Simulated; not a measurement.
# Pb2Ga4O8, PBE: a self-consistent calculation at fixed positions

Program: an electronic-structure code (development build), plane waves with its own PAW datasets. The cell is strained, with displaced atoms. It was generated, and needn't be a real material.

## Input

Lengths are in Å, energies in eV and positions fractional. Keys for the starting density, mixing and convergence are left out.

```yaml
crystal:
  lattice:
    - [-8.804072, -0.01064, 0.035032]
    - [-0.021325, -0.133995, 5.284657]
    - [-0.004816, 4.679468, 2.521374]
  atoms:
    - { symbol: Pb, position: [0.749559, 0.966192, 0.056114] }
    - { symbol: Pb, position: [0.247541, 0.025649, 0.943872] }
    - { symbol: Ga, position: [0.944874, 0.289126, 0.34359] }
    - { symbol: Ga, position: [0.052297, 0.633268, 0.652964] }
    - { symbol: Ga, position: [0.553575, 0.284099, 0.342098] }
    - { symbol: Ga, position: [0.448843, 0.633471, 0.647814] }
    - { symbol: O, position: [0.944092, 0.638484, 0.366639] }
    - { symbol: O, position: [0.059816, 0.996968, 0.633281] }
    - { symbol: O, position: [0.558994, 0.621071, 0.364686] }
    - { symbol: O, position: [0.443001, 0.997969, 0.632236] }
    - { symbol: O, position: [0.000651, 0.326287, 0.996948] }
    - { symbol: O, position: [0.504736, 0.328025, 0.99434] }
    - { symbol: O, position: [0.744557, 0.130071, 0.383156] }
    - { symbol: O, position: [0.249814, 0.51307, 0.62256] }
kpoints:
  mp_grid: { grid: [2, 4, 4], shift: [0.0, 0.0, 0.0] }
magnetization:
  spin_polarized: false
scf:
  occupations: { method: gaussian, width: 0.0114 }
  lower_state_search: "off"
hamiltonian:
  pseudopotentials: { kind: paw }
  xc: pbe
basis:
  ecutwfc: 420
```

## Result

- Free energy: -43487.4212 eV per cell, -3106.2444 eV per atom (its zero depends on the PAW datasets)
- Energy extrapolated to zero smearing: -43487.4212 eV per cell
- Valence electrons: 128
- k-points at the start of the run: 20
- Spin: not polarised

Electrons near each atom are the smooth valence density's integral over a sphere (radii in Å: Pb 1.40, Ga 1.40, O 0.95). The spheres may overlap, only waves up to 11 Å⁻¹ are summed, and the values aren't ionic charges.

| Atom | Electrons |
|---|---|
| Pb 1 | 11.85 |
| Pb 2 | 11.81 |
| Ga 3 | 12.98 |
| Ga 4 | 13.28 |
| Ga 5 | 13.40 |
| Ga 6 | 13.13 |
| O 7 | 5.72 |
| O 8 | 5.69 |
| O 9 | 5.74 |
| O 10 | 5.69 |
| O 11 | 5.71 |
| O 12 | 5.72 |
| O 13 | 5.73 |
| O 14 | 5.70 |

Long-wave Fourier components of the smooth valence density, as the integral over the cell of the density times exp(-iG·r), in electrons:

| h k l | d, Å | Re | Im |
|---|---|---|---|
| 1 0 0 | 8.804 | -0.12 | 0.44 |
| 0 0 1 | 4.742 | -16.6 | -0.14 |
| 0 1 0 | 4.716 | -2.22 | -9.50 |
| 0 1 1 | 4.516 | -2.20 | -9.93 |
| 2 0 0 | 4.402 | 29.1 | -1.37 |
| 1 0 -1 | 4.178 | -30.0 | -0.22 |
| 1 1 0 | 4.171 | 9.92 | 5.80 |
| 1 0 1 | 4.171 | 30.9 | 0.49 |
| 1 -1 0 | 4.143 | -9.72 | 4.60 |
| 1 1 1 | 4.028 | -9.51 | -5.97 |
| 1 -1 -1 | 4.009 | 10.3 | -5.41 |
| 2 1 0 | 3.231 | -30.2 | -3.72 |
| 2 0 -1 | 3.230 | -24.6 | -0.40 |
| 2 0 1 | 3.223 | -24.4 | -0.43 |

This state isn't known to be the ground state.
